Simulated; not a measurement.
# Sc, HSE06: a self-consistent calculation at fixed positions

Program: an electronic-structure code (development build), plane waves with its own PAW datasets. The cell is a known structure type with other elements put in, then strained and with its atoms displaced. It was generated, and needn't be a real material.

## Input

Lengths are in Å, energies in eV and positions fractional. Keys for the starting density, mixing and convergence are left out.

```yaml
crystal:
  lattice:
    - [-0.02065, 2.308864, 2.352104]
    - [2.142656, 0.059951, 2.271503]
    - [2.253918, 2.339525, -0.051311]
  atoms:
    - { symbol: Sc, position: [0.995284, 0.928953, 0.033561] }
kpoints:
  mp_grid: { grid: [5, 5, 4], shift: [0, 0, 0] }
magnetization:
  spin_polarized: false
scf:
  occupations: { method: gaussian, width: 0.0841 }
hamiltonian:
  pseudopotentials: { kind: paw }
  xc: hse06
basis:
  ecutwfc: 420
```

## Result

The hybrid ran on the mesh above. Its free energy and density were then corrected to a 7×7×7 mesh, by adding the change that a PBE run showed between the two meshes.

- Free energy: -2135.7910 eV per cell, -2135.7910 eV per atom (its zero depends on the PAW datasets)
- Valence electrons: 11
- k-points at the start of the run: 51
- Spin: not polarised

Electrons near each atom are the smooth valence density's integral over a sphere (radii in Å: Sc 1.40). The spheres may overlap, only waves up to 11 Å⁻¹ are summed, and the values aren't ionic charges.

| Atom | Electrons |
|---|---|
| Sc 1 | 9.46 |

Long-wave Fourier components of the smooth valence density, as its integral over the cell times exp(-iG·r), in electrons:

| h k l | d, Å | Re | Im |
|---|---|---|---|
| 0 0 1 | 2.706 | 5.50 | -1.18 |
| 1 0 0 | 2.655 | 5.54 | 0.16 |
| 1 1 1 | 2.624 | 5.28 | 1.43 |
| 0 1 0 | 2.532 | 4.77 | 2.28 |
| 1 1 0 | 2.334 | 4.37 | 2.25 |
| 1 0 1 | 2.293 | 4.75 | -0.87 |
| 0 1 1 | 2.204 | 4.53 | 1.09 |
| 1 0 -1 | 1.652 | 2.93 | 0.72 |
| 2 1 1 | 1.648 | 2.89 | 0.88 |
| 0 1 -1 | 1.624 | 2.30 | 1.78 |
| 1 1 2 | 1.623 | 2.91 | 0.16 |
| 1 2 1 | 1.558 | 2.00 | 1.72 |
| 1 -1 0 | 1.558 | 2.41 | -1.07 |
| 2 1 0 | 1.421 | 1.83 | 1.01 |

This state isn't known to be the ground state.
